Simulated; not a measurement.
# Pt2V6, a composed functional: a self-consistent calculation at fixed positions

Program: an electronic-structure code (development build), plane waves with its own PAW datasets. The cell matches entry 1538794 of the Crystallography Open Database, at 0.990 times its volume per atom.

## Input

Lengths are in Å, energies in eV and positions fractional. Keys for the starting density, mixing and convergence are left out.

```yaml
crystal:
  lattice:
    - [4.7975522, 0.0, 0.0]
    - [0.0, 4.7975522, 0.0]
    - [0.0, 0.0, 4.7975522]
  atoms:
    - { symbol: Pt, position: [0.0, 0.0, 0.0] }
    - { symbol: Pt, position: [0.5, 0.5, 0.5] }
    - { symbol: V, position: [0.25, 0.0, 0.5] }
    - { symbol: V, position: [0.5, 0.75, 0.0] }
    - { symbol: V, position: [0.75, 0.0, 0.5] }
    - { symbol: V, position: [0.5, 0.25, 0.0] }
    - { symbol: V, position: [0.0, 0.5, 0.75] }
    - { symbol: V, position: [0.0, 0.5, 0.25] }
kpoints:
  mp_grid: { grid: [4, 4, 4], shift: [0.5, 0.5, 0.5] }
magnetization:
  spin_polarized: false
scf:
  occupations: { method: cold, width: 0.0918 }
  lower_state_search: "off"
hamiltonian:
  pseudopotentials: { kind: paw }
  xc:
    exchange: { pbe: { weight: 1.0, kappa: 0.554, mu: 0.2612 } }
    correlation: pbe
basis:
  ecutwfc: 420
```

## Result

- Free energy: -42667.1365 eV per cell, -5333.3921 eV per atom (its zero depends on the PAW datasets)
- Energy extrapolated to zero smearing: -42667.1348 eV per cell
- Valence electrons: 114
- k-points at the start of the run: 4
- Spin: not polarised

Electrons near each atom are the smooth valence density's integral over a sphere (radii in Å: Pt 1.40, V 1.40). The spheres may overlap, only waves up to 11 Å⁻¹ are summed, and the values aren't ionic charges.

| Atom | Electrons |
|---|---|
| Pt 1 | 17.31 |
| Pt 2 | 17.31 |
| V 3 | 12.51 |
| V 4 | 12.51 |
| V 5 | 12.51 |
| V 6 | 12.51 |
| V 7 | 12.51 |
| V 8 | 12.51 |

Long-wave Fourier components of the smooth valence density, as its integral over the cell times exp(-iG·r), in electrons:

| h k l | d, Å | Re | Im |
|---|---|---|---|
| 0 1 1 | 3.392 | 5.79 | 0.00 |
| 0 1 -1 | 3.392 | 5.79 | 0.00 |
| 1 0 1 | 3.392 | 5.79 | 0.00 |
| 1 0 -1 | 3.392 | 5.79 | 0.00 |
| 1 1 0 | 3.392 | 5.79 | 0.00 |
| 1 -1 0 | 3.392 | 5.79 | 0.00 |
| 0 0 2 | 2.399 | 30.8 | 0.00 |
| 0 2 0 | 2.399 | 30.8 | 0.00 |
| 2 0 0 | 2.399 | 30.8 | 0.00 |
| 0 1 2 | 2.146 | 24.5 | 0.00 |
| 0 1 -2 | 2.146 | 24.5 | 0.00 |
| 0 2 1 | 2.146 | -24.5 | 0.00 |
| 0 2 -1 | 2.146 | -24.5 | 0.00 |
| 1 0 2 | 2.146 | -24.5 | 0.00 |

This state isn't known to be the ground state.
